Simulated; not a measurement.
# In4B8, PBE with spin-orbit coupling: a self-consistent calculation at fixed positions

Program: an electronic-structure code (development build), plane waves with its own PAW datasets. The cell is a known structure type with other elements put in, then strained and with its atoms displaced. It was generated, and needn't be a real material.

## Input

Lengths are in Å, energies in eV and positions fractional. Keys for the starting density, mixing and convergence are left out.

```yaml
crystal:
  lattice:
    - [5.039724, 0.019346, 0.040196]
    - [0.041318, 10.563049, 0.106769]
    - [0.025827, 0.032121, 3.116266]
  atoms:
    - { symbol: In, position: [0.95598, 0.150861, 0.246587] }
    - { symbol: In, position: [0.064231, 0.849748, 0.758839] }
    - { symbol: In, position: [0.480577, 0.348709, 0.730784] }
    - { symbol: In, position: [0.559577, 0.646629, 0.23645] }
    - { symbol: B, position: [0.271811, 0.79523, 0.273763] }
    - { symbol: B, position: [0.726491, 0.190708, 0.745338] }
    - { symbol: B, position: [0.775288, 0.68608, 0.694444] }
    - { symbol: B, position: [0.207186, 0.302364, 0.211134] }
    - { symbol: B, position: [0.817352, 0.959458, 0.253071] }
    - { symbol: B, position: [0.188193, 0.047321, 0.759147] }
    - { symbol: B, position: [0.260707, 0.568988, 0.762214] }
    - { symbol: B, position: [0.714439, 0.437814, 0.215652] }
kpoints:
  mp_grid: { grid: [4, 2, 6], shift: [0.0, 0.5, 0.5] }
magnetization:
  noncollinear: true
  spin_orbit: true
scf:
  occupations: { method: methfessel_paxton, width: 0.1197 }
hamiltonian:
  pseudopotentials: { kind: paw_fr }
  xc: pbe
basis:
  ecutwfc: 420
```

## Result

- Free energy: -23613.3040 eV per cell, -1967.7753 eV per atom (its zero depends on the PAW datasets)
- Energy extrapolated to zero smearing: -23613.3050 eV per cell
- Valence electrons: 76
- k-points at the start of the run: 24
- Spin: spinor wavefunctions, with every site's spin moment under 0.01 μB

Electrons near each atom are the smooth valence density's integral over a sphere (radii in Å: In 1.40, B 1.15). The spheres may overlap, only waves up to 11 Å⁻¹ are summed, and the values aren't ionic charges.

| Atom | Electrons |
|---|---|
| In 1 | 12.62 |
| In 2 | 12.44 |
| In 3 | 12.29 |
| In 4 | 12.48 |
| B 5 | 2.99 |
| B 6 | 2.98 |
| B 7 | 2.97 |
| B 8 | 2.74 |
| B 9 | 2.49 |
| B 10 | 2.53 |
| B 11 | 2.29 |
| B 12 | 2.51 |

Long-wave Fourier components of the smooth valence density, as its integral over the cell times exp(-iG·r), in electrons:

| h k l | d, Å | Re | Im |
|---|---|---|---|
| 0 1 0 | 10.561 | -0.13 | -0.24 |
| 0 2 0 | 5.281 | -13.0 | -1.00 |
| 1 0 0 | 5.039 | 0.98 | 1.30 |
| 1 1 0 | 4.561 | 26.0 | -2.04 |
| 1 -1 0 | 4.535 | 21.6 | -2.40 |
| 1 2 0 | 3.659 | 10.4 | -0.54 |
| 1 -2 0 | 3.632 | -9.40 | 1.02 |
| 0 3 0 | 3.520 | 1.13 | 0.65 |
| 0 0 1 | 3.115 | 0.36 | -0.04 |
| 0 1 1 | 3.005 | -0.09 | 0.72 |
| 0 1 -1 | 2.972 | 0.47 | 0.22 |
| 1 3 0 | 2.896 | -24.4 | 2.27 |
| 1 -3 0 | 2.876 | -25.3 | 2.55 |
| 0 2 1 | 2.708 | -20.3 | -0.91 |

This state isn't known to be the ground state.
